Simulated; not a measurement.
# Ag2Al2S4, a composed functional: a self-consistent calculation at fixed positions

Program: an electronic-structure code (development build), plane waves with its own PAW datasets. The cell is a known structure type with other elements put in, at an estimated volume, with no exact symmetry. It was generated, and needn't be a real material.

## Input

Lengths are in Å, energies in eV and positions fractional. Keys for the starting density, mixing and convergence are left out.

```yaml
crystal:
  lattice:
    - [0.01707569, 5.55335601, 7.032e-05]
    - [5.55572693, 0.01707569, 0.0757601]
    - [2.71815734, 2.78515306, -4.90453623]
  atoms:
    - { symbol: Ag, position: [0.99608, 0.018485, 0.992851] }
    - { symbol: Ag, position: [0.743712, 0.263922, 0.50175] }
    - { symbol: Al, position: [0.497496, 0.483805, 0.000844] }
    - { symbol: Al, position: [0.244546, 0.752406, 0.492041] }
    - { symbol: S, position: [0.379548, 0.408082, 0.755897] }
    - { symbol: S, position: [0.558383, 0.12903, 0.259255] }
    - { symbol: S, position: [0.897476, 0.820348, 0.724784] }
    - { symbol: S, position: [0.191917, 0.612756, 0.252768] }
kpoints:
  mp_grid: { grid: [4, 4, 4], shift: [0.5, 0.5, 0.5] }
magnetization:
  spin_polarized: false
scf:
  occupations: { method: cold, width: 0.0243 }
  lower_state_search: "off"
hamiltonian:
  pseudopotentials: { kind: paw }
  xc: { exchange: r2scan, correlation: pbe }
basis:
  ecutwfc: 500
```

## Result

- Free energy: -19917.8914 eV per cell, -2489.7364 eV per atom (its zero depends on the PAW datasets)
- Energy extrapolated to zero smearing: -19917.8914 eV per cell
- Valence electrons: 68
- k-points at the start of the run: 32
- Spin: not polarised

Electrons near each atom are the smooth valence density's integral over a sphere (radii in Å: Ag 1.40, Al 1.40, S 1.32). The spheres may overlap, only waves up to 11 Å⁻¹ are summed, and the values aren't ionic charges.

| Atom | Electrons |
|---|---|
| Ag 1 | 18.07 |
| Ag 2 | 18.16 |
| Al 3 | 3.01 |
| Al 4 | 3.13 |
| S 5 | 5.74 |
| S 6 | 5.72 |
| S 7 | 5.69 |
| S 8 | 5.72 |

Long-wave Fourier components of the smooth valence density, as the integral over the cell of the density times exp(-iG·r), in electrons:

| h k l | d, Å | Re | Im |
|---|---|---|---|
| 0 0 1 | 4.941 | -0.90 | 0.77 |
| 0 1 0 | 4.899 | 10.9 | -15.2 |
| 1 0 1 | 4.841 | 12.2 | -11.1 |
| 1 0 0 | 4.841 | 11.7 | 11.9 |
| 0 1 1 | 4.786 | 13.7 | 11.0 |
| 1 1 1 | 3.939 | -0.05 | -0.18 |
| 1 -1 0 | 3.915 | 0.30 | -0.89 |
| 1 1 0 | 3.110 | 26.9 | 9.22 |
| 1 -1 1 | 3.098 | 27.5 | 14.5 |
| 1 1 2 | 3.051 | 26.8 | -11.1 |
| 1 -1 -1 | 3.040 | 25.3 | -6.71 |
| 0 1 -1 | 2.868 | 13.4 | 10.4 |
| 1 0 2 | 2.833 | 13.5 | 13.9 |
| 1 0 -1 | 2.833 | 13.4 | -14.0 |

This state isn't known to be the ground state.
